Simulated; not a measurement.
# Mn6Cr2, PBE +U with spin-orbit coupling: a self-consistent calculation at fixed positions

Program: an electronic-structure code (development build), plane waves with its own PAW datasets. The cell is a known structure type with other elements put in, at an estimated volume. It was generated, and needn't be a real material.

## Input

Lengths are in Å, energies in eV and positions fractional. Keys for the starting density, mixing and convergence are left out.

```yaml
crystal:
  lattice:
    - [0.0, 3.806241, 0.0]
    - [3.806241, 0.0, 0.0]
    - [1.903121, 1.903121, -7.53661]
  atoms:
    - { symbol: Mn, position: [0.75, 0.25, 0.5], spin: 4.5, spin_axis: [0.23781, 0.23781, -0.94175] }
    - { symbol: Mn, position: [0.25, 0.75, 0.5], spin: -4.5, spin_axis: [0.23781, 0.23781, -0.94175] }
    - { symbol: Mn, position: [0.5, 0.0, 0.0], spin: 4.5, spin_axis: [0.23781, 0.23781, -0.94175] }
    - { symbol: Mn, position: [0.0, 0.5, 0.0], spin: -4.5, spin_axis: [0.23781, 0.23781, -0.94175] }
    - { symbol: Mn, position: [0.3745, 0.3745, 0.251], spin: 4.5, spin_axis: [0.23781, 0.23781, -0.94175] }
    - { symbol: Mn, position: [0.6255, 0.6255, 0.749], spin: -4.5, spin_axis: [0.23781, 0.23781, -0.94175] }
    - { symbol: Cr, position: [0.12465, 0.12465, 0.7507], spin: 3, spin_axis: [0.23781, 0.23781, -0.94175] }
    - { symbol: Cr, position: [0.87535, 0.87535, 0.2493], spin: -3, spin_axis: [0.23781, 0.23781, -0.94175] }
kpoints:
  mp_grid: { grid: [5, 5, 3], shift: [0.0, 0.0, 0.0] }
magnetization:
  noncollinear: true
  spin_orbit: true
scf:
  occupations: { method: fermi_dirac }
hamiltonian:
  pseudopotentials: { kind: paw_fr }
  xc: pbe
  hubbard:
    projectors: all-electron-ortho-atomic
    sites:
      - { species: Cr, l: d, u_eff: 6.29 }
      - { species: Mn, l: d, u_eff: 4.8 }
basis:
  ecutwfc: 420
```

## Result

- Free energy: -30127.5751 eV per cell, -3765.9469 eV per atom (its zero depends on the PAW datasets)
- Energy extrapolated to zero smearing: -30127.5089 eV per cell
- Valence electrons: 118
- k-points at the start of the run: 75
- Spin: spinor wavefunctions
- Total spin moment of the cell: about (0.0, 0.0, 0.0) μB

Electrons near each atom are the smooth valence density's integral over a sphere (radii in Å: Mn 1.40, Cr 1.40). The spheres may overlap, only waves up to 11 Å⁻¹ are summed, and the values aren't ionic charges. The spin moments are the program's own, under a smooth weight round each atom that overlaps its neighbours', so an atom can show some of a neighbour's spin and they needn't add up to the total.

| Atom | Electrons | Spin moment (x, y, z), μB |
|---|---|---|
| Mn 1 | 14.51 | 0.26, 0.34, -3.79 |
| Mn 2 | 14.50 | -0.26, -0.34, 3.80 |
| Mn 3 | 14.49 | 0.27, 0.35, -3.90 |
| Mn 4 | 14.50 | -0.26, -0.34, 3.84 |
| Mn 5 | 14.55 | 0.24, 0.32, -3.62 |
| Mn 6 | 14.55 | -0.24, -0.32, 3.62 |
| Cr 7 | 13.56 | 0.24, 0.32, -3.63 |
| Cr 8 | 13.56 | -0.24, -0.32, 3.65 |

Eigenvalues of the Hubbard occupation matrices (spin and orbital together):

- Mn 1 3d: 0.04 0.05 0.14 0.19 0.21 0.97 0.97 0.97 0.97 0.99
- Mn 2 3d: 0.04 0.05 0.14 0.16 0.24 0.97 0.97 0.97 0.97 0.99
- Mn 3 3d: 0.07 0.08 0.10 0.11 0.18 0.97 0.97 0.98 0.98 0.98
- Mn 4 3d: 0.07 0.08 0.11 0.12 0.23 0.97 0.97 0.98 0.98 0.98
- Mn 5 3d: 0.05 0.07 0.07 0.13 0.43 0.96 0.97 0.97 0.97 0.98
- Mn 6 3d: 0.04 0.05 0.14 0.15 0.38 0.96 0.96 0.97 0.97 0.98
- Cr 7 3d: 0.03 0.05 0.07 0.08 0.10 0.92 0.94 0.94 0.95 0.97
- Cr 8 3d: 0.05 0.05 0.05 0.07 0.08 0.94 0.94 0.94 0.96 0.96

Long-wave Fourier components of the smooth valence density, as its integral over the cell times exp(-iG·r), in electrons:

| h k l | d, Å | Re | Im |
|---|---|---|---|
| 0 0 1 | 7.537 | -0.08 | 0.01 |
| 0 0 2 | 3.768 | 1.74 | 0.00 |
| 0 1 1 | 3.690 | -1.27 | 0.00 |
| 1 0 1 | 3.690 | -1.25 | 0.01 |
| 0 1 0 | 3.690 | -1.27 | 0.00 |
| 1 0 0 | 3.690 | -1.25 | -0.01 |
| 0 1 2 | 3.034 | 1.53 | -0.03 |
| 1 0 2 | 3.034 | 1.51 | 0.02 |
| 0 1 -1 | 3.034 | 1.53 | 0.03 |
| 1 0 -1 | 3.034 | 1.51 | -0.02 |
| 1 -1 0 | 2.691 | -1.69 | 0.00 |
| 1 1 1 | 2.691 | -1.69 | 0.00 |
| 1 1 2 | 2.535 | -0.04 | -0.03 |
| 1 -1 1 | 2.535 | -0.04 | -0.03 |

This state isn't known to be the ground state.
